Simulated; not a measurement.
# Ba2Co2S4, r2SCAN: a self-consistent calculation at fixed positions

Program: an electronic-structure code (development build), plane waves with its own PAW datasets. The cell is strained, with displaced atoms. It was generated, and needn't be a real material.

## Input

Lengths are in Å, energies in eV and positions fractional. Keys for the starting density, mixing and convergence are left out.

```yaml
crystal:
  lattice:
    - [4.639712, 0.000957, -0.005529]
    - [0.00187, 9.066306, -0.00584]
    - [-0.040326, -0.002993, 4.638327]
  atoms:
    - { symbol: Ba, position: [0.752089, 0.194945, 0.782107] }
    - { symbol: Ba, position: [0.231022, 0.786684, 0.274402] }
    - { symbol: Co, position: [0.770573, 0.592638, 0.80442] }
    - { symbol: Co, position: [0.23721, 0.396919, 0.256827] }
    - { symbol: S, position: [0.741717, 0.82099, 0.709612] }
    - { symbol: S, position: [0.238586, 0.158346, 0.257864] }
    - { symbol: S, position: [0.802041, 0.495166, 0.258661] }
    - { symbol: S, position: [0.260082, 0.505508, 0.754935] }
kpoints:
  mp_grid: { grid: [4, 2, 4], shift: [0.5, 0.0, 0.5] }
magnetization:
  spin_polarized: false
scf:
  occupations: { method: fermi_dirac, width: 0.0498 }
  lower_state_search: "off"
hamiltonian:
  pseudopotentials: { kind: paw }
  xc: r2scan
basis:
  ecutwfc: 500
```

## Result

- Free energy: -25824.3402 eV per cell, -3228.0425 eV per atom (its zero depends on the PAW datasets)
- Energy extrapolated to zero smearing: -25824.3082 eV per cell
- Valence electrons: 78
- k-points at the start of the run: 16
- Spin: not polarised

Electrons near each atom are the smooth valence density's integral over a sphere (radii in Å: Ba 1.40, Co 1.39, S 1.32). The spheres may overlap, only waves up to 11 Å⁻¹ are summed, and the values aren't ionic charges.

| Atom | Electrons |
|---|---|
| Ba 1 | 7.31 |
| Ba 2 | 7.33 |
| Co 3 | 16.74 |
| Co 4 | 16.70 |
| S 5 | 5.45 |
| S 6 | 5.40 |
| S 7 | 5.37 |
| S 8 | 5.30 |

Long-wave Fourier components of the smooth valence density, as the integral over the cell of the density times exp(-iG·r), in electrons:

| h k l | d, Å | Re | Im |
|---|---|---|---|
| 0 1 0 | 9.066 | -27.4 | -0.20 |
| 1 0 0 | 4.639 | 5.12 | -0.27 |
| 0 0 1 | 4.638 | 3.19 | -1.04 |
| 0 2 0 | 4.533 | 3.89 | -1.10 |
| 0 1 -1 | 4.131 | 9.30 | 0.24 |
| 1 1 0 | 4.131 | -16.2 | 0.26 |
| 1 -1 0 | 4.130 | 9.72 | -0.53 |
| 0 1 1 | 4.127 | -16.9 | 0.66 |
| 1 0 -1 | 3.296 | 33.8 | 6.95 |
| 1 0 1 | 3.264 | -32.7 | 4.01 |
| 0 2 -1 | 3.244 | -21.3 | -7.03 |
| 1 2 0 | 3.243 | 24.3 | 0.61 |
| 1 -2 0 | 3.242 | -21.8 | 1.84 |
| 0 2 1 | 3.240 | 25.2 | -4.60 |

This state isn't known to be the ground state. Spin polarisation was switched off, and a magnetic state may lie much lower.
